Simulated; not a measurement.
# Tl2Na2, r2SCAN: a self-consistent calculation at fixed positions

Program: an electronic-structure code (development build), plane waves with its own PAW datasets. The cell is strained, with displaced atoms. It was generated, and needn't be a real material.

## Input

Lengths are in Å, energies in eV and positions fractional. Keys for the starting density, mixing and convergence are left out.

```yaml
crystal:
  lattice:
    - [-0.188989, 3.655336, 3.710714]
    - [3.695248, -0.109951, 3.631676]
    - [3.834745, 3.715794, -0.249447]
  atoms:
    - { symbol: Tl, position: [0.503725, 0.507073, 0.471609] }
    - { symbol: Tl, position: [0.699596, 0.74982, 0.799473] }
    - { symbol: Na, position: [0.998113, 0.018451, 0.97733] }
    - { symbol: Na, position: [0.205003, 0.321196, 0.222705] }
kpoints:
  mp_grid: { grid: [4, 4, 4], shift: [0.5, 0.5, 0.0] }
magnetization:
  spin_polarized: false
scf:
  occupations: { method: fermi_dirac }
  lower_state_search: "off"
hamiltonian:
  pseudopotentials: { kind: paw }
  xc: r2scan
basis:
  ecutwfc: 500
```

## Result

- Free energy: -25894.8484 eV per cell, -6473.7121 eV per atom (its zero depends on the PAW datasets)
- Energy extrapolated to zero smearing: -25894.8275 eV per cell
- Valence electrons: 44
- k-points at the start of the run: 32
- Spin: not polarised

Electrons near each atom are the smooth valence density's integral over a sphere (radii in Å: Tl 1.40, Na 1.40). The spheres may overlap, only waves up to 11 Å⁻¹ are summed, and the values aren't ionic charges.

| Atom | Electrons |
|---|---|
| Tl 1 | 11.29 |
| Tl 2 | 11.30 |
| Na 3 | 8.26 |
| Na 4 | 8.26 |

Long-wave Fourier components of the smooth valence density, as its integral over the cell times exp(-iG·r), in electrons:

| h k l | d, Å | Re | Im |
|---|---|---|---|
| 0 0 1 | 4.554 | 2.21 | 1.16 |
| 1 0 0 | 4.456 | -2.91 | 2.17 |
| 0 1 0 | 4.343 | -5.26 | 2.24 |
| 1 1 1 | 4.174 | -1.71 | -2.50 |
| 0 1 1 | 3.848 | 0.60 | 5.98 |
| 1 1 0 | 3.783 | 0.47 | -2.80 |
| 1 0 1 | 3.737 | 0.54 | -0.76 |
| 1 0 -1 | 2.822 | 24.3 | 2.35 |
| 0 1 -1 | 2.722 | 23.2 | -4.80 |
| 1 -1 0 | 2.703 | 22.8 | 7.05 |
| 1 1 2 | 2.660 | 23.7 | 2.17 |
| 2 1 1 | 2.599 | 23.4 | 4.42 |
| 1 2 1 | 2.588 | 23.3 | -2.71 |
| 1 -1 -1 | 2.368 | 0.78 | 1.69 |

This state isn't known to be the ground state.
